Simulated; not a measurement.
# S6Tl4Sn2, r2SCAN: a self-consistent calculation at fixed positions

Program: an electronic-structure code (development build), plane waves with its own PAW datasets. The cell is strained, with displaced atoms. It was generated, and needn't be a real material.

## Input

Lengths are in Å, energies in eV and positions fractional. Keys for the starting density, mixing and convergence are left out.

```yaml
crystal:
  lattice:
    - [-0.008241, 3.870493, 0.002177]
    - [11.665729, -1.960005, 0.022131]
    - [0.51165, -0.005298, -7.433684]
  atoms:
    - { symbol: S, position: [0.122776, 0.173599, 0.999776] }
    - { symbol: S, position: [0.853626, 0.834864, 0.019661] }
    - { symbol: Tl, position: [0.519322, 0.004213, 0.7137] }
    - { symbol: Tl, position: [0.491208, 0.991506, 0.258519] }
    - { symbol: Tl, position: [0.352524, 0.668978, 0.761989] }
    - { symbol: Tl, position: [0.73574, 0.321082, 0.203183] }
    - { symbol: Sn, position: [0.187027, 0.279237, 0.726248] }
    - { symbol: Sn, position: [0.849429, 0.700161, 0.313269] }
    - { symbol: S, position: [0.122715, 0.194033, 0.5124] }
    - { symbol: S, position: [0.930252, 0.821708, 0.522226] }
    - { symbol: S, position: [0.724098, 0.432856, 0.745094] }
    - { symbol: S, position: [0.278271, 0.585366, 0.263839] }
kpoints:
  mp_grid: { grid: [5, 2, 3], shift: [0.5, 0.5, 0.5] }
magnetization:
  spin_polarized: false
scf:
  occupations: { method: fermi_dirac, width: 0.0688 }
  lower_state_search: "off"
hamiltonian:
  pseudopotentials: { kind: paw }
  xc: r2scan
basis:
  ecutwfc: 500
```

## Result

- Free energy: -63349.2376 eV per cell, -5279.1031 eV per atom (its zero depends on the PAW datasets)
- Energy extrapolated to zero smearing: -63349.2376 eV per cell
- Valence electrons: 116
- k-points at the start of the run: 15
- Spin: not polarised

Electrons near each atom are the smooth valence density's integral over a sphere (radii in Å: S 1.32, Tl 1.40, Sn 1.40). The spheres may overlap, only waves up to 11 Å⁻¹ are summed, and the values aren't ionic charges.

| Atom | Electrons |
|---|---|
| S 1 | 5.35 |
| S 2 | 5.18 |
| Tl 3 | 11.14 |
| Tl 4 | 11.14 |
| Tl 5 | 11.14 |
| Tl 6 | 11.15 |
| Sn 7 | 12.82 |
| Sn 8 | 12.47 |
| S 9 | 5.83 |
| S 10 | 5.47 |
| S 11 | 5.21 |
| S 12 | 5.36 |

Long-wave Fourier components of the smooth valence density, as the integral over the cell of the density times exp(-iG·r), in electrons:

| h k l | d, Å | Re | Im |
|---|---|---|---|
| 0 1 0 | 11.636 | 6.64 | -0.24 |
| 0 0 1 | 7.435 | -6.14 | 1.59 |
| 0 1 1 | 6.464 | 7.37 | -4.88 |
| 0 1 -1 | 6.084 | -10.3 | -4.63 |
| 0 2 0 | 5.818 | -17.8 | -2.36 |
| 0 2 1 | 4.738 | 1.74 | 2.50 |
| 0 2 -1 | 4.440 | 0.30 | 4.14 |
| 0 3 0 | 3.878 | 31.6 | 6.46 |
| 1 -1 0 | 3.821 | -3.12 | 1.65 |
| 1 0 0 | 3.815 | -4.06 | 0.48 |
| 0 0 2 | 3.717 | -39.3 | -4.22 |
| 0 1 2 | 3.611 | -6.53 | -3.63 |
| 0 3 1 | 3.537 | -5.47 | -2.20 |
| 0 1 -2 | 3.474 | 19.8 | 4.73 |

This state isn't known to be the ground state.
